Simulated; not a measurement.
# CaSi2, a composed functional: a self-consistent calculation at fixed positions

Program: an electronic-structure code (development build), plane waves with its own PAW datasets. The cell is strained, with displaced atoms. It was generated, and needn't be a real material.

## Input

Lengths are in Å, energies in eV and positions fractional. Keys for the starting density, mixing and convergence are left out.

```yaml
crystal:
  lattice:
    - [3.879336, -0.018002, -0.064566]
    - [-1.955258, 3.285229, 0.05648]
    - [-0.087205, 0.037738, 5.280316]
  atoms:
    - { symbol: Ca, position: [0.983662, 0.998234, 0.986148] }
    - { symbol: Si, position: [0.318259, 0.677118, 0.402585] }
    - { symbol: Si, position: [0.667253, 0.334697, 0.609239] }
kpoints:
  mp_grid: { grid: [4, 4, 2], shift: [0, 0, 0] }
magnetization:
  spin_polarized: false
scf:
  occupations: { method: fermi_dirac }
hamiltonian:
  pseudopotentials: { kind: paw }
  xc: { preset: r2scan0, exx: 0.32 }
basis:
  ecutwfc: 500
```

## Result

The hybrid ran on the mesh above. Its free energy and density were then corrected to a 5×6×4 mesh, by adding the change that an r2SCAN run showed between the two meshes.

- Free energy: -3100.0374 eV per cell, -1033.3458 eV per atom (its zero depends on the PAW datasets)
- Valence electrons: 18
- k-points at the start of the run: 20
- Spin: not polarised

Electrons near each atom are the smooth valence density's integral over a sphere (radii in Å: Ca 1.40, Si 1.40). The spheres may overlap, only waves up to 11 Å⁻¹ are summed, and the values aren't ionic charges.

| Atom | Electrons |
|---|---|
| Ca 1 | 8.39 |
| Si 2 | 3.34 |
| Si 3 | 3.39 |

Long-wave Fourier components of the smooth valence density, as its integral over the cell times exp(-iG·r), in electrons:

| h k l | d, Å | Re | Im |
|---|---|---|---|
| 0 0 1 | 5.278 | 3.55 | 0.86 |
| 1 -1 0 | 3.350 | 4.30 | 0.40 |
| 1 0 0 | 3.324 | 4.63 | 0.57 |
| 0 1 0 | 3.276 | 4.58 | 0.10 |
| 1 -1 -1 | 2.876 | 5.19 | 0.00 |
| 1 0 -1 | 2.840 | 6.98 | 0.22 |
| 0 1 1 | 2.801 | 6.83 | 0.39 |
| 1 0 1 | 2.786 | 4.74 | 0.98 |
| 1 -1 1 | 2.784 | 6.71 | 0.99 |
| 0 1 -1 | 2.766 | 4.82 | -0.39 |
| 0 0 2 | 2.639 | 5.21 | 0.84 |
| 1 -1 -2 | 2.110 | 3.91 | -0.31 |
| 1 0 -2 | 2.088 | 3.88 | -0.28 |
| 0 1 2 | 2.070 | 3.82 | 0.70 |

This state isn't known to be the ground state.
